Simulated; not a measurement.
# GeBaHf2Se4, r2SCAN: a self-consistent calculation at fixed positions

Program: an electronic-structure code (development build), plane waves with its own PAW datasets. The cell is a known structure type with other elements put in, at an estimated volume. It was generated, and needn't be a real material.

## Input

Lengths are in Å, energies in eV and positions fractional. Keys for the starting density, mixing and convergence are left out.

```yaml
crystal:
  lattice:
    - [-3.530665, 3.633213, 4.128447]
    - [3.530665, -3.633213, 4.128447]
    - [3.530665, 3.633213, -4.128447]
  atoms:
    - { symbol: Ge, position: [0.5, 0.5, 0.0] }
    - { symbol: Ba, position: [0.0, 0.0, 0.0] }
    - { symbol: Hf, position: [0.7092, 0.2092, 0.5] }
    - { symbol: Hf, position: [0.2908, 0.7908, 0.5] }
    - { symbol: Se, position: [0.85125, 0.85325, 0.384] }
    - { symbol: Se, position: [0.46925, 0.46725, 0.616] }
    - { symbol: Se, position: [0.14875, 0.53275, 0.002] }
    - { symbol: Se, position: [0.53075, 0.14675, 0.998] }
kpoints:
  mp_grid: { grid: [4, 4, 4], shift: [0.5, 0.5, 0.5] }
magnetization:
  spin_polarized: false
scf:
  occupations: { method: fermi_dirac }
  lower_state_search: "off"
hamiltonian:
  pseudopotentials: { kind: paw }
  xc: r2scan
basis:
  ecutwfc: 500
```

## Result

- Free energy: -63651.3769 eV per cell, -7956.4221 eV per atom (its zero depends on the PAW datasets)
- Energy extrapolated to zero smearing: -63651.2854 eV per cell
- Valence electrons: 140
- k-points at the start of the run: 17
- Spin: not polarised

Electrons near each atom are the smooth valence density's integral over a sphere (radii in Å: Ge 1.40, Ba 1.40, Hf 1.40, Se 1.40). The spheres may overlap, only waves up to 11 Å⁻¹ are summed, and the values aren't ionic charges.

| Atom | Electrons |
|---|---|
| Ge 1 | 13.25 |
| Ba 2 | 7.35 |
| Hf 3 | 23.84 |
| Hf 4 | 23.84 |
| Se 5 | 15.24 |
| Se 6 | 15.24 |
| Se 7 | 15.24 |
| Se 8 | 15.24 |

Long-wave Fourier components of the smooth valence density, as its integral over the cell times exp(-iG·r), in electrons:

| h k l | d, Å | Re | Im |
|---|---|---|---|
| 0 1 -1 | 5.455 | -27.7 | 0.00 |
| 1 0 0 | 5.455 | -27.7 | 0.00 |
| 0 1 0 | 5.367 | -4.34 | 0.00 |
| 1 0 -1 | 5.367 | -4.34 | 0.00 |
| 0 0 1 | 5.064 | -18.7 | 0.00 |
| 1 -1 0 | 5.064 | -18.7 | 0.00 |
| 1 1 -1 | 4.128 | -41.1 | 0.00 |
| 1 -1 1 | 3.633 | 18.0 | 0.00 |
| 1 -1 -1 | 3.531 | 16.9 | 0.00 |
| 0 2 -1 | 3.200 | 42.5 | -35.9 |
| 1 1 0 | 3.200 | 42.5 | 35.9 |
| 1 1 -2 | 3.200 | 42.5 | 35.9 |
| 2 0 -1 | 3.200 | 42.5 | -35.9 |
| 0 1 -2 | 3.009 | 8.70 | -23.5 |

This state isn't known to be the ground state.
